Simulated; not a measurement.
# Ni2SrSb2, PBE: a self-consistent calculation at fixed positions

Program: an electronic-structure code (development build), plane waves with its own PAW datasets. The cell is strained, with displaced atoms. It was generated, and needn't be a real material.

## Input

Lengths are in Å, energies in eV and positions fractional. Keys for the starting density, mixing and convergence are left out.

```yaml
crystal:
  lattice:
    - [0.031423, 4.234793, -0.058308]
    - [4.284502, 0.031423, 0.031322]
    - [2.120124, 2.203546, -5.257703]
  atoms:
    - { symbol: Ni, position: [0.747263, 0.263189, 0.489072] }
    - { symbol: Ni, position: [0.229248, 0.760209, 0.495319] }
    - { symbol: Sr, position: [0.991989, 0.034783, 0.9852] }
    - { symbol: Sb, position: [0.370108, 0.383419, 0.252917] }
    - { symbol: Sb, position: [0.617445, 0.602485, 0.78213] }
kpoints:
  mp_grid: { grid: [5, 5, 4], shift: [0.5, 0.0, 0.0] }
magnetization:
  spin_polarized: false
scf:
  occupations: { method: fermi_dirac }
  lower_state_search: "off"
hamiltonian:
  pseudopotentials: { kind: paw }
  xc: pbe
basis:
  ecutwfc: 420
```

## Result

- Free energy: -28193.7339 eV per cell, -5638.7468 eV per atom (its zero depends on the PAW datasets)
- Energy extrapolated to zero smearing: -28193.6944 eV per cell
- Valence electrons: 76
- k-points at the start of the run: 51
- Spin: not polarised

Electrons near each atom are the smooth valence density's integral over a sphere (radii in Å: Ni 1.38, Sr 1.40, Sb 1.40). The spheres may overlap, only waves up to 11 Å⁻¹ are summed, and the values aren't ionic charges.

| Atom | Electrons |
|---|---|
| Ni 1 | 17.76 |
| Ni 2 | 17.76 |
| Sr 3 | 8.18 |
| Sb 4 | 13.58 |
| Sb 5 | 13.52 |

Long-wave Fourier components of the smooth valence density, as the integral over the cell of the density times exp(-iG·r), in electrons:

| h k l | d, Å | Re | Im |
|---|---|---|---|
| 0 0 1 | 5.242 | -23.0 | -1.15 |
| 0 1 0 | 3.986 | -11.0 | -2.06 |
| 1 0 1 | 3.963 | -11.5 | 1.90 |
| 0 1 1 | 3.945 | -9.35 | 0.21 |
| 1 0 0 | 3.889 | -7.45 | -0.15 |
| 1 1 1 | 3.034 | -4.82 | -2.19 |
| 1 -1 0 | 2.989 | -4.90 | -2.89 |
| 1 0 2 | 2.732 | 13.6 | -0.66 |
| 0 1 -1 | 2.728 | 13.7 | 0.07 |
| 0 1 2 | 2.688 | 15.0 | -1.93 |
| 1 0 -1 | 2.660 | 11.9 | 1.29 |
| 1 1 2 | 2.636 | 30.5 | 2.42 |
| 1 -1 1 | 2.630 | 31.4 | 6.01 |
| 0 0 2 | 2.621 | 13.8 | 6.64 |

This state isn't known to be the ground state. Spin polarisation was switched off, and a magnetic state may lie much lower.
